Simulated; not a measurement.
# OsKNa2O2, a composed functional: a self-consistent calculation at fixed positions

Program: an electronic-structure code (development build), plane waves with its own PAW datasets. The cell is a known structure type with other elements put in, at an estimated volume. It was generated, and needn't be a real material.

## Input

Lengths are in Å, energies in eV and positions fractional. Keys for the starting density, mixing and convergence are left out.

```yaml
crystal:
  lattice:
    - [0.0, 4.321566, 0.0]
    - [4.321566, 0.0, 0.0]
    - [2.160783, 2.160783, -5.438662]
  atoms:
    - { symbol: Os, position: [0.0, 0.0, 0.0], spin: 2.0 }
    - { symbol: K, position: [0.581, 0.581, 0.838] }
    - { symbol: Na, position: [0.266, 0.766, 0.468] }
    - { symbol: Na, position: [0.766, 0.266, 0.468] }
    - { symbol: O, position: [0.833, 0.833, 0.334] }
    - { symbol: O, position: [0.159, 0.159, 0.682] }
kpoints:
  mp_grid: { grid: [3, 3, 2], shift: [0, 0, 0] }
magnetization:
  spin_polarized: true
scf:
  occupations: { method: cold, width: 0.0407 }
hamiltonian:
  pseudopotentials: { kind: paw }
  xc:
    exchange: pbe
    correlation: pbe
    exx: { coeff: 0.319, omega: 0.27 }
basis:
  ecutwfc: 420
```

## Result

The hybrid ran on the mesh above. Its free energy and density were then corrected to a 5×5×4 mesh, by adding the change that a PBE run showed between the two meshes.

- Free energy: -17031.4133 eV per cell, -2838.5689 eV per atom (its zero depends on the PAW datasets)
- Valence electrons: 55
- k-points at the start of the run: 8
- Spin: collinear
- Total spin moment of the cell: about 1.0 μB

Electrons near each atom are the smooth valence density's integral over a sphere (radii in Å: Os 1.40, K 1.40, Na 1.40, O 0.95). The spheres may overlap, only waves up to 11 Å⁻¹ are summed, and the values aren't ionic charges. The spin moments are the program's own, from other spheres that don't overlap.

| Atom | Electrons | Spin moment, μB |
|---|---|---|
| Os 1 | 15.68 | 0.39 |
| K 2 | 7.94 | -0.01 |
| Na 3 | 8.41 | 0.00 |
| Na 4 | 8.41 | 0.00 |
| O 5 | 5.83 | 0.09 |
| O 6 | 5.86 | 0.10 |

Long-wave Fourier components of the smooth valence density, as its integral over the cell times exp(-iG·r), in electrons:

| h k l | d, Å | Re | Im |
|---|---|---|---|
| 0 0 1 | 5.439 | -3.38 | 3.20 |
| 0 1 0 | 4.016 | 11.4 | 3.24 |
| 0 1 1 | 4.016 | 11.4 | -3.24 |
| 1 0 0 | 4.016 | 11.4 | 3.24 |
| 1 0 1 | 4.016 | 11.4 | -3.24 |
| 1 1 1 | 3.056 | 9.72 | 0.00 |
| 1 -1 0 | 3.056 | 9.99 | 0.00 |
| 0 1 2 | 2.778 | -0.36 | -4.03 |
| 0 1 -1 | 2.778 | -0.35 | 4.03 |
| 1 0 2 | 2.778 | -0.36 | -4.03 |
| 1 0 -1 | 2.778 | -0.35 | 4.03 |
| 0 0 2 | 2.719 | 13.6 | 9.66 |
| 1 1 0 | 2.664 | 18.6 | -6.59 |
| 1 1 2 | 2.664 | 18.6 | 6.59 |

This state isn't known to be the ground state.
